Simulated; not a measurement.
# Ag6P4, PBE: a self-consistent calculation at fixed positions

Program: an electronic-structure code (development build), plane waves with its own PAW datasets. The cell is a known structure type with other elements put in, then strained and with its atoms displaced. It was generated, and needn't be a real material.

## Input

Lengths are in Å, energies in eV and positions fractional. Keys for the starting density, mixing and convergence are left out.

```yaml
crystal:
  lattice:
    - [6.085966, -0.146877, 0.121727]
    - [-0.146877, 5.506771, 0.099842]
    - [0.121727, 0.099842, 5.81452]
  atoms:
    - { symbol: Ag, position: [0.998538, 0.521862, 0.53959] }
    - { symbol: Ag, position: [0.98065, 0.494504, 0.053862] }
    - { symbol: Ag, position: [0.480032, 0.970205, 0.550989] }
    - { symbol: Ag, position: [0.023368, 0.993042, 0.501253] }
    - { symbol: Ag, position: [0.500346, 0.985132, 0.984587] }
    - { symbol: Ag, position: [0.514777, 0.502971, 0.016683] }
    - { symbol: P, position: [0.266448, 0.258476, 0.241113] }
    - { symbol: P, position: [0.287554, 0.753593, 0.751209] }
    - { symbol: P, position: [0.731761, 0.737078, 0.280009] }
    - { symbol: P, position: [0.720043, 0.281031, 0.782325] }
kpoints:
  mp_grid: { grid: [3, 4, 3], shift: [0.5, 0.5, 0.0] }
magnetization:
  spin_polarized: false
scf:
  occupations: { method: fermi_dirac }
  lower_state_search: "off"
hamiltonian:
  pseudopotentials: { kind: paw }
  xc: pbe
basis:
  ecutwfc: 420
```

## Result

- Free energy: -48559.2933 eV per cell, -4855.9293 eV per atom (its zero depends on the PAW datasets)
- Energy extrapolated to zero smearing: -48559.2136 eV per cell
- Valence electrons: 134
- k-points at the start of the run: 18
- Spin: not polarised

Electrons near each atom are the smooth valence density's integral over a sphere (radii in Å: Ag 1.40, P 1.39). The spheres may overlap, only waves up to 11 Å⁻¹ are summed, and the values aren't ionic charges.

| Atom | Electrons |
|---|---|
| Ag 1 | 18.22 |
| Ag 2 | 18.17 |
| Ag 3 | 18.60 |
| Ag 4 | 18.16 |
| Ag 5 | 18.47 |
| Ag 6 | 18.53 |
| P 7 | 4.59 |
| P 8 | 5.50 |
| P 9 | 4.55 |
| P 10 | 4.78 |

Long-wave Fourier components of the smooth valence density, as its integral over the cell times exp(-iG·r), in electrons:

| h k l | d, Å | Re | Im |
|---|---|---|---|
| 1 0 0 | 6.076 | -2.52 | -0.76 |
| 0 0 1 | 5.808 | 0.53 | 3.83 |
| 0 1 0 | 5.499 | -1.36 | 7.42 |
| 1 0 1 | 4.290 | -30.3 | 0.51 |
| 1 -1 0 | 4.186 | -29.9 | -5.67 |
| 1 0 -1 | 4.112 | -32.3 | 13.2 |
| 0 1 1 | 4.069 | -30.5 | 3.59 |
| 1 1 0 | 3.976 | -28.6 | -10.4 |
| 0 1 -1 | 3.922 | -26.3 | -14.1 |
| 1 -1 1 | 3.398 | -1.06 | -11.6 |
| 1 -1 -1 | 3.394 | -0.89 | 17.0 |
| 1 1 1 | 3.367 | 0.46 | 1.97 |
| 1 1 -1 | 3.201 | -0.88 | -3.19 |
| 2 0 0 | 3.038 | 67.9 | 0.54 |

This state isn't known to be the ground state.
